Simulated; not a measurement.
# In2Nb2Sb8, PBE: a self-consistent calculation at fixed positions

Program: an electronic-structure code (development build), plane waves with its own PAW datasets. The cell is a known structure type with other elements put in, then strained and with its atoms displaced. It was generated, and needn't be a real material.

## Input

Lengths are in Å, energies in eV and positions fractional. Keys for the starting density, mixing and convergence are left out.

```yaml
crystal:
  lattice:
    - [6.785914, 0.008014, 0.005208]
    - [0.008991, 7.606741, 0.004882]
    - [-0.120904, 0.003941, 6.363329]
  atoms:
    - { symbol: In, position: [0.241568, 0.314592, 0.499945] }
    - { symbol: In, position: [0.744816, 0.673102, 0.504127] }
    - { symbol: Nb, position: [0.258208, 0.824202, 0.997976] }
    - { symbol: Nb, position: [0.739988, 0.182416, 0.996243] }
    - { symbol: Sb, position: [0.890945, 0.390272, 0.257153] }
    - { symbol: Sb, position: [0.597074, 0.387412, 0.733289] }
    - { symbol: Sb, position: [0.09967, 0.621733, 0.738034] }
    - { symbol: Sb, position: [0.405859, 0.624501, 0.260401] }
    - { symbol: Sb, position: [0.438167, 0.103, 0.22497] }
    - { symbol: Sb, position: [0.067435, 0.10517, 0.776622] }
    - { symbol: Sb, position: [0.561395, 0.890339, 0.786428] }
    - { symbol: Sb, position: [0.945638, 0.889869, 0.219594] }
kpoints:
  mp_grid: { grid: [3, 3, 3], shift: [0.5, 0.0, 0.5] }
magnetization:
  spin_polarized: false
scf:
  occupations: { method: fermi_dirac }
  lower_state_search: "off"
hamiltonian:
  pseudopotentials: { kind: paw }
  xc: pbe
basis:
  ecutwfc: 420
```

## Result

- Free energy: -72170.1289 eV per cell, -6014.1774 eV per atom (its zero depends on the PAW datasets)
- Energy extrapolated to zero smearing: -72169.9764 eV per cell
- Valence electrons: 172
- k-points at the start of the run: 14
- Spin: not polarised

Electrons near each atom are the smooth valence density's integral over a sphere (radii in Å: In 1.40, Nb 1.40, Sb 1.40). The spheres may overlap, only waves up to 11 Å⁻¹ are summed, and the values aren't ionic charges.

| Atom | Electrons |
|---|---|
| In 1 | 11.64 |
| In 2 | 11.67 |
| Nb 3 | 11.84 |
| Nb 4 | 11.70 |
| Sb 5 | 13.20 |
| Sb 6 | 13.24 |
| Sb 7 | 13.19 |
| Sb 8 | 13.22 |
| Sb 9 | 13.18 |
| Sb 10 | 13.15 |
| Sb 11 | 13.21 |
| Sb 12 | 13.12 |

Long-wave Fourier components of the smooth valence density, as its integral over the cell times exp(-iG·r), in electrons:

| h k l | d, Å | Re | Im |
|---|---|---|---|
| 0 1 0 | 7.607 | 2.20 | 1.68 |
| 1 0 0 | 6.785 | -1.91 | -0.23 |
| 0 0 1 | 6.363 | 5.58 | 0.51 |
| 1 1 0 | 5.069 | 7.08 | -3.71 |
| 1 -1 0 | 5.057 | -7.65 | -2.97 |
| 0 1 1 | 4.884 | 27.2 | 0.89 |
| 0 1 -1 | 4.878 | 26.4 | 1.07 |
| 1 0 -1 | 4.684 | -1.71 | -0.26 |
| 1 0 1 | 4.600 | -0.49 | 0.46 |
| 1 1 -1 | 3.990 | 28.4 | 0.49 |
| 1 -1 -1 | 3.987 | -28.5 | -1.05 |
| 1 1 1 | 3.941 | 28.6 | 0.89 |
| 1 -1 1 | 3.932 | -32.2 | 1.86 |
| 0 2 0 | 3.803 | -8.56 | -0.35 |

This state isn't known to be the ground state.
